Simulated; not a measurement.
# Ca4O8H8, a composed functional: a self-consistent calculation at fixed positions

Program: an electronic-structure code (development build), plane waves with its own PAW datasets. The cell is strained, with displaced atoms. It was generated, and needn't be a real material.

## Input

Lengths are in Å, energies in eV and positions fractional. Keys for the starting density, mixing and convergence are left out.

```yaml
crystal:
  lattice:
    - [3.5932, 6.158065, 0.056728]
    - [-3.574365, 6.147191, -0.010922]
    - [0.045958, 0.017966, 4.979097]
  atoms:
    - { symbol: Ca, position: [0.995653, 0.997897, 0.975589] }
    - { symbol: Ca, position: [0.001754, 0.519214, 0.008657] }
    - { symbol: Ca, position: [0.504449, 0.008849, 0.982758] }
    - { symbol: Ca, position: [0.516884, 0.491262, 0.024122] }
    - { symbol: O, position: [0.168387, 0.163191, 0.231945] }
    - { symbol: O, position: [0.168083, 0.682544, 0.242815] }
    - { symbol: O, position: [0.661738, 0.189908, 0.201752] }
    - { symbol: O, position: [0.689015, 0.647098, 0.234898] }
    - { symbol: O, position: [0.339396, 0.340423, 0.755613] }
    - { symbol: O, position: [0.31959, 0.829232, 0.742772] }
    - { symbol: O, position: [0.830657, 0.325159, 0.76566] }
    - { symbol: O, position: [0.836155, 0.824123, 0.77409] }
    - { symbol: H, position: [0.165081, 0.156197, 0.445443] }
    - { symbol: H, position: [0.145721, 0.695544, 0.42991] }
    - { symbol: H, position: [0.666352, 0.159762, 0.464929] }
    - { symbol: H, position: [0.681222, 0.652595, 0.439288] }
    - { symbol: H, position: [0.321587, 0.333567, 0.549043] }
    - { symbol: H, position: [0.309671, 0.868969, 0.581989] }
    - { symbol: H, position: [0.846167, 0.335871, 0.564197] }
    - { symbol: H, position: [0.826606, 0.843389, 0.556963] }
kpoints:
  mp_grid: { grid: [3, 3, 4], shift: [0.5, 0.0, 0.0] }
magnetization:
  spin_polarized: false
scf:
  occupations: { method: fermi_dirac }
  lower_state_search: "off"
hamiltonian:
  pseudopotentials: { kind: paw }
  xc:
    exchange: { pbe: { weight: 1.0, kappa: 0.507, mu: 0.1135 } }
    correlation: pbe
basis:
  ecutwfc: 420
```

## Result

- Free energy: -11746.7785 eV per cell, -587.3389 eV per atom (its zero depends on the PAW datasets)
- Energy extrapolated to zero smearing: -11746.7785 eV per cell
- Valence electrons: 96
- k-points at the start of the run: 19
- Spin: not polarised

Electrons near each atom are the smooth valence density's integral over a sphere (radii in Å: Ca 1.40, O 0.95, H 0.66). The spheres may overlap, only waves up to 11 Å⁻¹ are summed, and the values aren't ionic charges.

| Atom | Electrons |
|---|---|
| Ca 1 | 8.67 |
| Ca 2 | 8.63 |
| Ca 3 | 8.56 |
| Ca 4 | 8.73 |
| O 5 | 5.71 |
| O 6 | 5.85 |
| O 7 | 5.62 |
| O 8 | 5.78 |
| O 9 | 5.73 |
| O 10 | 5.93 |
| O 11 | 5.77 |
| O 12 | 5.74 |
| H 13 | 0.83 |
| H 14 | 1.12 |
| H 15 | 0.51 |
| H 16 | 0.92 |
| H 17 | 0.87 |
| H 18 | 1.45 |
| H 19 | 0.93 |
| H 20 | 0.78 |

Long-wave Fourier components of the smooth valence density, as its integral over the cell times exp(-iG·r), in electrons:

| h k l | d, Å | Re | Im |
|---|---|---|---|
| 1 0 0 | 6.201 | 1.12 | 1.22 |
| 0 1 0 | 6.185 | -0.79 | -0.06 |
| 1 1 0 | 6.152 | 2.23 | 1.48 |
| 0 0 1 | 4.978 | 29.6 | 0.78 |
| 1 0 1 | 3.920 | 0.19 | 3.72 |
| 0 1 -1 | 3.902 | 0.41 | -4.89 |
| 1 1 1 | 3.884 | -1.11 | 2.41 |
| 1 1 -1 | 3.856 | 1.52 | 2.58 |
| 0 1 1 | 3.855 | 0.07 | 2.51 |
| 1 0 -1 | 3.845 | -0.30 | 2.75 |
| 1 -1 0 | 3.583 | -0.10 | -5.49 |
| 2 1 0 | 3.564 | 0.05 | -0.77 |
| 1 2 0 | 3.555 | -0.24 | -1.17 |
| 2 0 0 | 3.100 | 1.11 | -0.96 |

This state isn't known to be the ground state.
